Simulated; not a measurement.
# Y4O4Br4, a composed functional: a self-consistent calculation at fixed positions

Program: an electronic-structure code (development build), plane waves with its own PAW datasets. The cell is a slab in vacuum. It was generated, and needn't be a real material.

## Input

Lengths are in Å, energies in eV and positions fractional. Keys for the starting density, mixing and convergence are left out.

```yaml
crystal:
  lattice:
    - [4.041141, 0.0, 0.0]
    - [0.063672, 4.142397, 0.0]
    - [0.0, 0.0, 26.580126]
  atoms:
    - { symbol: "Y", position: [0.956812, 0.504393, 0.263222] }
    - { symbol: "Y", position: [0.950084, 0.515918, 0.556269] }
    - { symbol: "Y", position: [0.493541, 0.010405, 0.169649] }
    - { symbol: "Y", position: [0.461976, 0.058771, 0.460799] }
    - { symbol: O, position: [0.962559, 0.019697, 0.217917] }
    - { symbol: O, position: [0.961532, 0.030441, 0.508846] }
    - { symbol: O, position: [0.484185, 0.506592, 0.214992] }
    - { symbol: O, position: [0.439947, 0.532196, 0.510654] }
    - { symbol: Br, position: [0.985345, 0.484023, 0.107306] }
    - { symbol: Br, position: [0.964713, 0.549297, 0.402587] }
    - { symbol: Br, position: [0.480031, 0.984007, 0.030929] }
    - { symbol: Br, position: [0.502131, 0.012618, 0.319816] }
kpoints:
  mp_grid: { grid: [5, 4, 1], shift: [0.5, 0.0, 0.0] }
magnetization:
  spin_polarized: false
scf:
  occupations: { method: gaussian, width: 0.0155 }
  lower_state_search: "off"
hamiltonian:
  pseudopotentials: { kind: paw }
  xc: { exchange: { pbe: 0.37, rpw86: 0.63 }, correlation: pbesol }
basis:
  ecutwfc: 420
```

## Result

- Free energy: -29076.1677 eV per cell, -2423.0140 eV per atom (its zero depends on the PAW datasets)
- Energy extrapolated to zero smearing: -29076.1662 eV per cell
- Valence electrons: 96
- k-points at the start of the run: 11
- Spin: not polarised

Electrons near each atom are the smooth valence density's integral over a sphere (radii in Å: Y 1.40, O 0.95, Br 1.40). The spheres may overlap, only waves up to 11 Å⁻¹ are summed, and the values aren't ionic charges.

| Atom | Electrons |
|---|---|
| Y 1 | 8.74 |
| Y 2 | 8.70 |
| Y 3 | 8.69 |
| Y 4 | 8.66 |
| O 5 | 5.66 |
| O 6 | 5.64 |
| O 7 | 5.65 |
| O 8 | 5.64 |
| Br 9 | 6.01 |
| Br 10 | 6.07 |
| Br 11 | 5.78 |
| Br 12 | 6.10 |

Long-wave Fourier components of the smooth valence density, as its integral over the cell times exp(-iG·r), in electrons:

| h k l | d, Å | Re | Im |
|---|---|---|---|
| 0 0 1 | 26.580 | -22.1 | -46.1 |
| 0 0 2 | 13.290 | 7.92 | -12.8 |
| 0 0 3 | 8.860 | -27.5 | 9.90 |
| 0 0 4 | 6.645 | 23.3 | 1.05 |
| 0 0 5 | 5.316 | -1.91 | -3.16 |
| 0 0 6 | 4.430 | 3.67 | -11.4 |
| 0 1 0 | 4.142 | -0.35 | -1.50 |
| 0 1 1 | 4.093 | 5.04 | -2.22 |
| 0 1 -1 | 4.093 | 7.53 | 3.27 |
| 1 0 0 | 4.041 | -0.33 | 2.95 |
| 1 0 1 | 3.995 | -4.15 | 1.99 |
| 1 0 -1 | 3.995 | -8.13 | -3.74 |
| 0 1 2 | 3.955 | 2.03 | 2.66 |
| 0 1 -2 | 3.955 | 2.41 | -2.99 |

This state isn't known to be the ground state.
